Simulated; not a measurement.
# SbCl6Rb2, a composed functional: a self-consistent calculation at fixed positions

Program: an electronic-structure code (development build), plane waves with its own PAW datasets. The cell is a slab in vacuum. It was generated, and needn't be a real material.

## Input

Lengths are in Å, energies in eV and positions fractional. Keys for the starting density, mixing and convergence are left out.

```yaml
crystal:
  lattice:
    - [7.072059, 0.0, 0.0]
    - [-3.821143, -6.393395, 0.0]
    - [0.0, 0.0, 15.451245]
  atoms:
    - { symbol: Sb, position: [0.122271, 0.800363, 0.185906] }
    - { symbol: Cl, position: [0.994792, 0.993876, 0.265312] }
    - { symbol: Cl, position: [0.333843, 0.164802, 0.096669] }
    - { symbol: Cl, position: [0.365518, 0.707874, 0.112763] }
    - { symbol: Cl, position: [0.97768, 0.477487, 0.269972] }
    - { symbol: Cl, position: [0.453424, 0.965679, 0.243142] }
    - { symbol: Cl, position: [0.875234, 0.66931, 0.100586] }
    - { symbol: Rb, position: [0.478898, 0.476991, 0.266188] }
    - { symbol: Rb, position: [0.832819, 0.156751, 0.091083] }
kpoints:
  mp_grid: { grid: [3, 3, 1], shift: [0.0, 0.5, 0.0] }
magnetization:
  spin_polarized: false
scf:
  occupations: { method: fermi_dirac }
  lower_state_search: "off"
hamiltonian:
  pseudopotentials: { kind: paw }
  xc: { exchange: r2scan, correlation: pbe }
basis:
  ecutwfc: 500
```

## Result

- Free energy: -19565.6340 eV per cell, -2173.9593 eV per atom (its zero depends on the PAW datasets)
- Energy extrapolated to zero smearing: -19565.5870 eV per cell
- Valence electrons: 75
- k-points at the start of the run: 5
- Spin: not polarised

Electrons near each atom are the smooth valence density's integral over a sphere (radii in Å: Sb 1.40, Cl 1.28, Rb 1.40). The spheres may overlap, only waves up to 11 Å⁻¹ are summed, and the values aren't ionic charges.

| Atom | Electrons |
|---|---|
| Sb 1 | 13.71 |
| Cl 2 | 6.30 |
| Cl 3 | 6.25 |
| Cl 4 | 6.35 |
| Cl 5 | 6.28 |
| Cl 6 | 6.46 |
| Cl 7 | 6.59 |
| Rb 8 | 7.46 |
| Rb 9 | 7.46 |

Long-wave Fourier components of the smooth valence density, as its integral over the cell times exp(-iG·r), in electrons:

| h k l | d, Å | Re | Im |
|---|---|---|---|
| 0 0 1 | 15.451 | 27.2 | -59.5 |
| 0 0 2 | 7.726 | -27.4 | -31.3 |
| 0 1 0 | 6.393 | 5.54 | 11.7 |
| 1 -1 0 | 6.304 | -6.43 | -11.7 |
| 1 0 0 | 6.071 | 8.86 | -9.99 |
| 0 1 1 | 5.908 | 16.0 | 0.47 |
| 0 1 -1 | 5.908 | -6.39 | 8.05 |
| 1 -1 1 | 5.837 | -14.8 | 0.98 |
| 1 -1 -1 | 5.837 | 6.32 | -9.48 |
| 1 0 1 | 5.650 | -6.37 | -10.3 |
| 1 0 -1 | 5.650 | 12.8 | 4.52 |
| 0 0 3 | 5.150 | -13.3 | 4.62 |
| 0 1 2 | 4.926 | 8.45 | -15.5 |
| 0 1 -2 | 4.926 | -9.19 | -2.48 |

This state isn't known to be the ground state.
